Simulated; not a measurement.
# Cu8S12Sn4, LDA +U: a self-consistent calculation at fixed positions

Program: an electronic-structure code (development build), plane waves with its own PAW datasets. The cell is a slab in vacuum. It was generated, and needn't be a real material.

## Input

Lengths are in Å, energies in eV and positions fractional. Keys for the starting density, mixing and convergence are left out.

```yaml
crystal:
  lattice:
    - [6.459492, 0.0, 0.0]
    - [3.361322, -6.069193, 0.0]
    - [0.0, 0.0, 26.118521]
  atoms:
    - { symbol: Cu, position: [0.484932, 0.334428, 0.074375], spin: 1.0 }
    - { symbol: Cu, position: [0.432391, 0.66831, 0.314258], spin: 1.0 }
    - { symbol: Cu, position: [0.505319, 0.977241, 0.195226], spin: 1.0 }
    - { symbol: Cu, position: [0.482831, 0.287026, 0.437094], spin: 1.0 }
    - { symbol: Cu, position: [0.140223, 0.659886, 0.203073], spin: 1.0 }
    - { symbol: Cu, position: [0.119343, 0.964532, 0.440922], spin: 1.0 }
    - { symbol: Cu, position: [0.838385, 0.669932, 0.078518], spin: 1.0 }
    - { symbol: Cu, position: [0.777075, 0.973699, 0.319281], spin: 1.0 }
    - { symbol: S, position: [0.144508, 0.993255, 0.169225] }
    - { symbol: S, position: [0.105568, 0.317827, 0.413785] }
    - { symbol: S, position: [0.827788, 0.983246, 0.043847] }
    - { symbol: S, position: [0.822767, 0.281801, 0.283488] }
    - { symbol: S, position: [0.498767, 0.650969, 0.044351] }
    - { symbol: S, position: [0.477629, 0.991973, 0.285144] }
    - { symbol: S, position: [0.465445, 0.34992, 0.163309] }
    - { symbol: S, position: [0.420349, 0.661104, 0.412001] }
    - { symbol: S, position: [0.81027, 0.689233, 0.163613] }
    - { symbol: S, position: [0.746932, 0.014726, 0.407478] }
    - { symbol: S, position: [0.163981, 0.343449, 0.043828] }
    - { symbol: S, position: [0.144712, 0.659898, 0.289666] }
    - { symbol: Sn, position: [0.808735, 0.334151, 0.193348] }
    - { symbol: Sn, position: [0.76646, 0.670018, 0.434264] }
    - { symbol: Sn, position: [0.16161, 0.011156, 0.076686] }
    - { symbol: Sn, position: [0.128708, 0.332525, 0.318898] }
kpoints:
  mp_grid: { grid: [3, 3, 1], shift: [0.5, 0.0, 0.0] }
magnetization:
  spin_polarized: true
scf:
  occupations: { method: fermi_dirac, width: 0.108 }
hamiltonian:
  pseudopotentials: { kind: paw }
  xc: lda
  hubbard:
    sites: [{ species: Cu, l: d, u: 3.33, j: 0.97 }]
    projectors: all-electron-ortho-atomic
basis:
  ecutwfc: 420
```

## Result

- Free energy: -86397.8577 eV per cell, -3599.9107 eV per atom (its zero depends on the PAW datasets)
- Energy extrapolated to zero smearing: -86397.6931 eV per cell
- Valence electrons: 280
- k-points at the start of the run: 5
- Spin: collinear, with every site's spin moment under 0.01 μB

Electrons near each atom are the smooth valence density's integral over a sphere (radii in Å: Cu 1.40, S 1.32, Sn 1.40). The spheres may overlap, only waves up to 11 Å⁻¹ are summed, and the values aren't ionic charges.

| Atom | Electrons |
|---|---|
| Cu 1 | 18.66 |
| Cu 2 | 18.70 |
| Cu 3 | 18.66 |
| Cu 4 | 18.73 |
| Cu 5 | 18.65 |
| Cu 6 | 18.45 |
| Cu 7 | 18.65 |
| Cu 8 | 18.84 |
| S 9 | 5.42 |
| S 10 | 5.35 |
| S 11 | 5.24 |
| S 12 | 5.40 |
| S 13 | 5.17 |
| S 14 | 5.46 |
| S 15 | 5.38 |
| S 16 | 5.41 |
| S 17 | 5.41 |
| S 18 | 5.63 |
| S 19 | 5.27 |
| S 20 | 5.62 |
| Sn 21 | 12.46 |
| Sn 22 | 12.40 |
| Sn 23 | 12.34 |
| Sn 24 | 12.38 |

Long-wave Fourier components of the smooth valence density, as its integral over the cell times exp(-iG·r), in electrons:

| h k l | d, Å | Re | Im |
|---|---|---|---|
| 0 0 1 | 26.119 | 0.70 | -187 |
| 0 0 2 | 13.059 | -10.3 | 0.14 |
| 0 0 3 | 8.706 | 0.07 | -68.6 |
| 0 0 4 | 6.530 | -11.0 | 0.90 |
| 0 1 0 | 6.069 | 7.77 | 11.9 |
| 0 1 1 | 5.912 | 0.03 | -3.75 |
| 0 1 -1 | 5.912 | -27.2 | 7.73 |
| 1 1 0 | 5.753 | 1.11 | 23.1 |
| 1 0 0 | 5.651 | -13.0 | -0.15 |
| 1 1 1 | 5.619 | 2.24 | 2.87 |
| 1 1 -1 | 5.619 | -29.1 | 1.08 |
| 1 0 1 | 5.523 | 1.47 | 13.8 |
| 1 0 -1 | 5.523 | 1.70 | -3.99 |
| 0 1 2 | 5.504 | -1.28 | -4.41 |

This state isn't known to be the ground state.
